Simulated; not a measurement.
# Cl8, PBE: a self-consistent calculation at fixed positions

Program: an electronic-structure code (development build), plane waves with its own PAW datasets. The cell is disordered. It was generated, and needn't be a real material.

## Input

Lengths are in Å, energies in eV and positions fractional. Keys for the starting density, mixing and convergence are left out.

```yaml
crystal:
  lattice:
    - [6.326954, -0.330016, 0.172385]
    - [-0.071764, 5.649649, -0.33208]
    - [1.799265, 0.783913, 5.743382]
  atoms:
    - { symbol: Cl, position: [0.736892, 0.845584, 0.817375] }
    - { symbol: Cl, position: [0.681765, 0.027845, 0.367146] }
    - { symbol: Cl, position: [0.873728, 0.451228, 0.519463] }
    - { symbol: Cl, position: [0.550604, 0.544621, 0.269934] }
    - { symbol: Cl, position: [0.997093, 0.259799, 0.921619] }
    - { symbol: Cl, position: [0.068286, 0.746284, 0.061925] }
    - { symbol: Cl, position: [0.395104, 0.153947, 0.049784] }
    - { symbol: Cl, position: [0.202559, 0.855894, 0.504138] }
kpoints:
  mp_grid: { grid: [3, 3, 3], shift: [0.5, 0.0, 0.5] }
magnetization:
  spin_polarized: false
scf:
  occupations: { method: fermi_dirac }
  lower_state_search: "off"
hamiltonian:
  pseudopotentials: { kind: paw }
  xc: pbe
basis:
  ecutwfc: 420
```

## Result

- Free energy: -8629.6956 eV per cell, -1078.7120 eV per atom (its zero depends on the PAW datasets)
- Energy extrapolated to zero smearing: -8629.4536 eV per cell
- Valence electrons: 56
- k-points at the start of the run: 14
- Spin: not polarised

Electrons near each atom are the smooth valence density's integral over a sphere (radii in Å: Cl 1.28). The spheres may overlap, only waves up to 11 Å⁻¹ are summed, and the values aren't ionic charges.

| Atom | Electrons |
|---|---|
| Cl 1 | 5.85 |
| Cl 2 | 5.86 |
| Cl 3 | 5.86 |
| Cl 4 | 5.87 |
| Cl 5 | 5.86 |
| Cl 6 | 5.87 |
| Cl 7 | 5.86 |
| Cl 8 | 5.86 |

Long-wave Fourier components of the smooth valence density, as its integral over the cell times exp(-iG·r), in electrons:

| h k l | d, Å | Re | Im |
|---|---|---|---|
| 1 0 0 | 5.989 | 3.86 | 5.54 |
| 0 0 1 | 5.734 | 2.15 | -5.05 |
| 0 1 0 | 5.622 | 4.13 | 3.33 |
| 1 0 1 | 5.026 | 0.03 | 3.73 |
| 1 -1 0 | 4.304 | -3.43 | -3.80 |
| 0 1 1 | 4.221 | 2.40 | -1.70 |
| 1 1 0 | 3.921 | -1.83 | -0.56 |
| 0 1 -1 | 3.835 | 2.09 | -5.54 |
| 1 1 1 | 3.757 | -2.66 | -0.88 |
| 1 -1 1 | 3.736 | 2.39 | 0.93 |
| 1 0 -1 | 3.604 | 2.88 | -10.8 |
| 1 -1 -1 | 3.208 | 9.77 | -0.12 |
| 2 0 1 | 3.093 | 4.92 | -2.60 |
| 2 0 0 | 2.995 | 0.67 | -2.82 |

This state isn't known to be the ground state.
